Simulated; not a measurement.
# Pr2V2Ge2, PBE with spin-orbit coupling: a self-consistent calculation at fixed positions

Program: an electronic-structure code (development build), plane waves with its own PAW datasets. The cell is a known structure type with other elements put in, at an estimated volume. It was generated, and needn't be a real material.

## Input

Lengths are in Å, energies in eV and positions fractional. Keys for the starting density, mixing and convergence are left out.

```yaml
crystal:
  lattice:
    - [0.0, 4.148465, 0.0]
    - [4.148465, 0.0, 0.0]
    - [2.074233, 2.074233, -7.139898]
  atoms:
    - { symbol: Pr, position: [0.5829, 0.5829, 0.8342] }
    - { symbol: Pr, position: [0.3329, 0.8329, 0.3342] }
    - { symbol: V, position: [0.1686, 0.1686, 0.6628] }
    - { symbol: V, position: [0.9186, 0.4186, 0.1628] }
    - { symbol: Ge, position: [0.0, 0.0, 0.0] }
    - { symbol: Ge, position: [0.75, 0.25, 0.5] }
kpoints:
  mp_grid: { grid: [5, 5, 3], shift: [0.0, 0.0, 0.5] }
magnetization:
  noncollinear: true
  spin_orbit: true
scf:
  occupations: { method: methfessel_paxton, width: 0.0349 }
hamiltonian:
  pseudopotentials: { kind: paw_fr }
  xc: pbe
basis:
  ecutwfc: 420
```

## Result

- Free energy: -28297.0646 eV per cell, -4716.1774 eV per atom (its zero depends on the PAW datasets)
- Energy extrapolated to zero smearing: -28297.0647 eV per cell
- Valence electrons: 80
- k-points at the start of the run: 24
- Spin: spinor wavefunctions, with every site's spin moment under 0.01 μB

Electrons near each atom are the smooth valence density's integral over a sphere (radii in Å: Pr 1.40, V 1.40, Ge 1.40). The spheres may overlap, only waves up to 11 Å⁻¹ are summed, and the values aren't ionic charges.

| Atom | Electrons |
|---|---|
| Pr 1 | 10.55 |
| Pr 2 | 10.55 |
| V 3 | 12.34 |
| V 4 | 12.34 |
| Ge 5 | 13.37 |
| Ge 6 | 13.37 |

Long-wave Fourier components of the smooth valence density, as its integral over the cell times exp(-iG·r), in electrons:

| h k l | d, Å | Re | Im |
|---|---|---|---|
| 0 1 1 | 3.984 | 4.46 | 14.1 |
| 1 0 1 | 3.984 | 14.1 | -4.46 |
| 0 1 0 | 3.984 | 4.46 | -14.1 |
| 1 0 0 | 3.984 | 14.1 | 4.46 |
| 0 0 2 | 3.570 | 5.88 | -4.58 |
| 0 1 2 | 3.127 | -4.90 | -7.51 |
| 0 1 -1 | 3.127 | -4.90 | 7.51 |
| 1 0 2 | 3.127 | 7.51 | -4.90 |
| 1 0 -1 | 3.127 | 7.51 | 4.90 |
| 1 1 0 | 2.713 | 15.1 | -21.3 |
| 1 1 2 | 2.713 | 15.1 | 21.3 |
| 1 -1 1 | 2.713 | 15.1 | 21.3 |
| 1 -1 -1 | 2.713 | 15.1 | -21.3 |
| 0 1 3 | 2.352 | 22.5 | 7.62 |

This state isn't known to be the ground state. An open f shell has many self-consistent states, and a run often ends in a higher one.
